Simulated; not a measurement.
# La2Se4V2O2, r2SCAN: a self-consistent calculation at fixed positions

Program: an electronic-structure code (development build), plane waves with its own PAW datasets. The cell is a slab in vacuum. It was generated, and needn't be a real material.

## Input

Lengths are in Å, energies in eV and positions fractional. Keys for the starting density, mixing and convergence are left out.

```yaml
crystal:
  lattice:
    - [3.983586, 0.0, 0.0]
    - [-2.149392, 5.709044, 0.0]
    - [0.0, 0.0, 25.15719254]
  atoms:
    - { symbol: La, position: [0.206605, 0.461769, 0.42598025], spin: 0.0 }
    - { symbol: La, position: [0.714835, 0.548077, 0.55872865], spin: 0.0 }
    - { symbol: Se, position: [0.91527, 0.911796, 0.42605847], spin: 0.0 }
    - { symbol: Se, position: [0.986313, 0.099968, 0.5551509], spin: 0.0 }
    - { symbol: Se, position: [0.663929, 0.294459, 0.33787554], spin: 0.0 }
    - { symbol: Se, position: [0.316574, 0.723976, 0.64572812], spin: 0.0 }
    - { symbol: V, position: [0.492412, 0.012579, 0.49513945], spin: 2.0 }
    - { symbol: V, position: [0.947692, 0.011593, 0.66212446], spin: 2.0 }
    - { symbol: O, position: [0.652861, 0.346416, 0.47339916], spin: 0.0 }
    - { symbol: O, position: [0.304696, 0.679684, 0.51231485], spin: 0.0 }
kpoints:
  mp_grid: { grid: [5, 3, 1], shift: [0.5, 0.5, 0.0] }
magnetization:
  spin_polarized: true
scf:
  occupations: { method: methfessel_paxton, width: 0.0381 }
hamiltonian:
  pseudopotentials: { kind: paw }
  xc: r2scan
efield:
  axis: 3
  dipole_correction: true
basis:
  ecutwfc: 500
```

## Result

- Free energy: -41425.2734 eV per cell, -4142.5273 eV per atom (its zero depends on the PAW datasets)
- Energy extrapolated to zero smearing: -41425.2731 eV per cell
- Valence electrons: 124
- k-points at the start of the run: 8
- Spin: collinear
- Total spin moment of the cell: about 4.0 μB

Electrons near each atom are the smooth valence density's integral over a sphere (radii in Å: La 1.40, Se 1.40, V 1.40, O 0.95). The spheres may overlap, only waves up to 11 Å⁻¹ are summed, and the values aren't ionic charges. The spin moments are the program's own, from other spheres that don't overlap.

| Atom | Electrons | Spin moment, μB |
|---|---|---|
| La 1 | 8.17 | 0.00 |
| La 2 | 8.19 | 0.01 |
| Se 3 | 15.08 | -0.10 |
| Se 4 | 15.25 | -0.05 |
| Se 5 | 14.74 | -0.82 |
| Se 6 | 15.11 | -0.07 |
| V 7 | 12.37 | 1.42 |
| V 8 | 11.73 | 2.69 |
| O 9 | 5.74 | -0.02 |
| O 10 | 5.74 | -0.01 |

Long-wave Fourier components of the smooth valence density, as its integral over the cell times exp(-iG·r), in electrons:

| h k l | d, Å | Re | Im |
|---|---|---|---|
| 0 0 1 | 25.157 | -98.4 | 6.39 |
| 0 0 2 | 12.579 | 42.3 | -6.74 |
| 0 0 3 | 8.386 | 2.12 | 0.38 |
| 0 0 4 | 6.289 | -9.86 | 7.34 |
| 0 1 0 | 5.709 | 18.8 | -1.10 |
| 0 1 1 | 5.567 | -34.7 | 9.95 |
| 0 1 -1 | 5.567 | 3.11 | -9.99 |
| 0 1 2 | 5.199 | 28.0 | -8.39 |
| 0 1 -2 | 5.199 | -9.67 | 10.9 |
| 0 0 5 | 5.031 | -8.07 | -9.45 |
| 0 1 3 | 4.719 | -3.29 | 0.25 |
| 0 1 -3 | 4.719 | -5.00 | 1.44 |
| 0 1 4 | 4.227 | -19.4 | 4.44 |
| 0 1 -4 | 4.227 | 25.7 | -15.8 |

This state isn't known to be the ground state.
